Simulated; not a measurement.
# ErS4TlLuRb, r2SCAN: a self-consistent calculation at fixed positions

Program: an electronic-structure code (development build), plane waves with its own PAW datasets. The cell is a stack of two films. It was generated, and needn't be a real material.

## Input

Lengths are in Å, energies in eV and positions fractional. Keys for the starting density, mixing and convergence are left out.

```yaml
crystal:
  lattice:
    - [4.019331, 0.029059, -0.029196]
    - [1.984496, -3.45507, -0.047644]
    - [-0.116024, 0.15164, 16.038197]
  atoms:
    - { symbol: Er, position: [0.990417, 0.808652, 0.051003] }
    - { symbol: S, position: [0.99182, 0.874488, 0.415024] }
    - { symbol: S, position: [0.635618, 0.45436, 0.145708] }
    - { symbol: Tl, position: [0.343838, 0.156653, 0.282531] }
    - { symbol: Lu, position: [0.799038, 0.509088, 0.541931] }
    - { symbol: S, position: [0.41519, 0.232815, 0.63337] }
    - { symbol: S, position: [0.758201, 0.551344, 0.93093] }
    - { symbol: Rb, position: [0.162507, 0.841725, 0.78327] }
kpoints:
  mp_grid: { grid: [5, 5, 2], shift: [0.0, 0.0, 0.5] }
magnetization:
  spin_polarized: true
scf:
  occupations: { method: fermi_dirac, width: 0.0257 }
hamiltonian:
  pseudopotentials: { kind: paw }
  xc: r2scan
basis:
  ecutwfc: 500
```

## Result

- Free energy: -45216.0763 eV per cell, -5652.0095 eV per atom (its zero depends on the PAW datasets)
- Energy extrapolated to zero smearing: -45216.0763 eV per cell
- Valence electrons: 93
- k-points at the start of the run: 25
- Spin: collinear
- Total spin moment of the cell: about 3.0 μB

Electrons near each atom are the smooth valence density's integral over a sphere (radii in Å: Er 1.40, S 1.32, Tl 1.40, Lu 1.40, Rb 1.40). The spheres may overlap, only waves up to 11 Å⁻¹ are summed, and the values aren't ionic charges. The spin moments are the program's own, from other spheres that don't overlap.

| Atom | Electrons | Spin moment, μB |
|---|---|---|
| Er 1 | 19.74 | 2.93 |
| S 2 | 5.22 | 0.00 |
| S 3 | 5.38 | 0.00 |
| Tl 4 | 11.17 | 0.00 |
| Lu 5 | 22.66 | 0.00 |
| S 6 | 5.41 | 0.00 |
| S 7 | 5.33 | 0.02 |
| Rb 8 | 7.49 | 0.00 |

Long-wave Fourier components of the smooth valence density, as its integral over the cell times exp(-iG·r), in electrons:

| h k l | d, Å | Re | Im |
|---|---|---|---|
| 0 0 1 | 16.035 | -4.08 | -5.13 |
| 0 0 2 | 8.017 | 22.8 | -17.6 |
| 0 0 3 | 5.345 | -1.62 | 3.97 |
| 0 0 4 | 4.009 | 14.2 | -33.5 |
| 1 0 0 | 3.500 | 17.8 | 12.1 |
| 0 1 0 | 3.469 | -9.44 | 12.3 |
| 1 1 0 | 3.455 | -3.09 | -2.20 |
| 1 0 -1 | 3.421 | 13.4 | -11.4 |
| 1 0 1 | 3.417 | 3.98 | -8.58 |
| 0 1 -1 | 3.404 | 19.3 | 23.4 |
| 1 1 -1 | 3.393 | 5.01 | 18.8 |
| 0 1 1 | 3.377 | 11.9 | 7.53 |
| 1 1 1 | 3.363 | 21.6 | 26.6 |
| 1 0 -2 | 3.211 | 9.28 | 31.4 |

This state isn't known to be the ground state. An open f shell has many self-consistent states, and a run often ends in a higher one.
